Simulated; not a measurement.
# Er2B6Mo2, PBE: a self-consistent calculation at fixed positions

Program: an electronic-structure code (development build), plane waves with its own PAW datasets. The cell is strained, with displaced atoms. It was generated, and needn't be a real material.

## Input

Lengths are in Å, energies in eV and positions fractional. Keys for the starting density, mixing and convergence are left out.

```yaml
crystal:
  lattice:
    - [6.656907, -0.079914, 0.03522]
    - [-0.037089, 3.123251, -0.022971]
    - [-1.036334, -0.025761, 5.225666]
  atoms:
    - { symbol: Er, position: [0.287363, 0.264615, 0.853171] }
    - { symbol: Er, position: [0.709606, 0.759362, 0.182052] }
    - { symbol: B, position: [0.979819, 0.288001, 0.392441] }
    - { symbol: B, position: [0.008318, 0.77368, 0.604215] }
    - { symbol: Mo, position: [0.773765, 0.206226, 0.687985] }
    - { symbol: Mo, position: [0.22405, 0.758518, 0.30872] }
    - { symbol: B, position: [0.992866, 0.246628, 0.085987] }
    - { symbol: B, position: [0.995888, 0.756933, 0.915442] }
    - { symbol: B, position: [0.480426, 0.290876, 0.414581] }
    - { symbol: B, position: [0.542066, 0.735512, 0.575707] }
kpoints:
  mp_grid: { grid: [3, 6, 4], shift: [0.0, 0.5, 0.0] }
magnetization:
  spin_polarized: false
scf:
  occupations: { method: fermi_dirac }
  lower_state_search: "off"
hamiltonian:
  pseudopotentials: { kind: paw }
  xc: pbe
basis:
  ecutwfc: 420
```

## Result

- Free energy: -35024.1979 eV per cell, -3502.4198 eV per atom (its zero depends on the PAW datasets)
- Energy extrapolated to zero smearing: -35023.7017 eV per cell
- Valence electrons: 90
- k-points at the start of the run: 36
- Spin: not polarised

Electrons near each atom are the smooth valence density's integral over a sphere (radii in Å: Er 1.40, B 1.15, Mo 1.40). The spheres may overlap, only waves up to 11 Å⁻¹ are summed, and the values aren't ionic charges.

| Atom | Electrons |
|---|---|
| Er 1 | 20.31 |
| Er 2 | 20.40 |
| B 3 | 3.37 |
| B 4 | 3.35 |
| Mo 5 | 13.22 |
| Mo 6 | 13.02 |
| B 7 | 3.50 |
| B 8 | 3.48 |
| B 9 | 3.26 |
| B 10 | 3.32 |

Long-wave Fourier components of the smooth valence density, as its integral over the cell times exp(-iG·r), in electrons:

| h k l | d, Å | Re | Im |
|---|---|---|---|
| 1 0 0 | 6.535 | -0.57 | 0.68 |
| 0 0 1 | 5.231 | 6.94 | -2.42 |
| 1 0 -1 | 4.523 | -11.7 | -4.57 |
| 1 0 1 | 3.751 | 8.49 | -2.86 |
| 2 0 0 | 3.268 | -34.0 | -0.72 |
| 0 1 0 | 3.122 | 1.59 | 0.40 |
| 2 0 -1 | 3.042 | 5.52 | 0.36 |
| 1 -1 0 | 2.846 | 14.2 | 3.73 |
| 1 1 0 | 2.789 | -12.3 | 3.46 |
| 0 1 -1 | 2.698 | -32.3 | -2.72 |
| 0 1 1 | 2.664 | 30.5 | -2.45 |
| 0 0 2 | 2.615 | -19.0 | 2.60 |
| 1 0 -2 | 2.604 | -28.9 | -4.05 |
| 1 -1 -1 | 2.576 | 14.1 | 0.27 |

This state isn't known to be the ground state.
